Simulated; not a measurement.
# Cl4Rb2Mn, BLYP: a self-consistent calculation at fixed positions

Program: an electronic-structure code (development build), plane waves with its own PAW datasets. The cell is strained, with displaced atoms. It was generated, and needn't be a real material.

## Input

Lengths are in Å, energies in eV and positions fractional. Keys for the starting density, mixing and convergence are left out.

```yaml
crystal:
  lattice:
    - [0.015453, 5.255794, 0.038161]
    - [5.273353, 0.015453, -0.128085]
    - [2.849085, 2.574642, -8.109364]
  atoms:
    - { symbol: Cl, position: [0.095843, 0.129782, 0.734519] }
    - { symbol: Cl, position: [0.911167, 0.818518, 0.267878] }
    - { symbol: Rb, position: [0.385793, 0.357951, 0.266606] }
    - { symbol: Rb, position: [0.595554, 0.579985, 0.735797] }
    - { symbol: Cl, position: [0.465642, 0.00116, 0.019446] }
    - { symbol: Cl, position: [0.947866, 0.43438, 0.004783] }
    - { symbol: Mn, position: [0.996794, 0.956912, 0.9784] }
kpoints:
  mp_grid: { grid: [4, 4, 3], shift: [0.5, 0.5, 0.0] }
magnetization:
  spin_polarized: false
scf:
  occupations: { method: methfessel_paxton, width: 0.0196 }
  lower_state_search: "off"
hamiltonian:
  pseudopotentials: { kind: paw }
  xc: blyp
basis:
  ecutwfc: 420
```

## Result

- Free energy: -14811.4894 eV per cell, -2115.9271 eV per atom (its zero depends on the PAW datasets)
- Energy extrapolated to zero smearing: -14811.4891 eV per cell
- Valence electrons: 61
- k-points at the start of the run: 24
- Spin: not polarised

Electrons near each atom are the smooth valence density's integral over a sphere (radii in Å: Cl 1.28, Rb 1.40, Mn 1.40). The spheres may overlap, only waves up to 11 Å⁻¹ are summed, and the values aren't ionic charges.

| Atom | Electrons |
|---|---|
| Cl 1 | 6.45 |
| Cl 2 | 6.24 |
| Rb 3 | 7.44 |
| Rb 4 | 7.44 |
| Cl 5 | 6.21 |
| Cl 6 | 6.22 |
| Mn 7 | 14.60 |

Long-wave Fourier components of the smooth valence density, as the integral over the cell of the density times exp(-iG·r), in electrons:

| h k l | d, Å | Re | Im |
|---|---|---|---|
| 0 0 1 | 8.056 | 24.0 | 0.86 |
| 0 1 1 | 5.083 | 13.5 | 2.20 |
| 1 0 0 | 5.019 | 11.8 | 0.09 |
| 1 0 1 | 4.974 | 10.6 | 2.56 |
| 0 1 0 | 4.936 | 9.18 | 0.29 |
| 0 0 2 | 4.028 | 0.35 | 2.14 |
| 0 1 2 | 3.858 | 12.7 | 3.97 |
| 1 0 -1 | 3.785 | 12.9 | -0.70 |
| 1 1 1 | 3.733 | 21.2 | 5.09 |
| 1 0 2 | 3.728 | 11.7 | 5.41 |
| 1 -1 0 | 3.709 | 20.8 | -6.48 |
| 0 1 -1 | 3.671 | 11.1 | 0.23 |
| 1 -1 -1 | 3.429 | 3.94 | -5.75 |
| 1 1 2 | 3.419 | -3.61 | 2.28 |

This state isn't known to be the ground state. Spin polarisation was switched off, and a magnetic state may lie much lower.
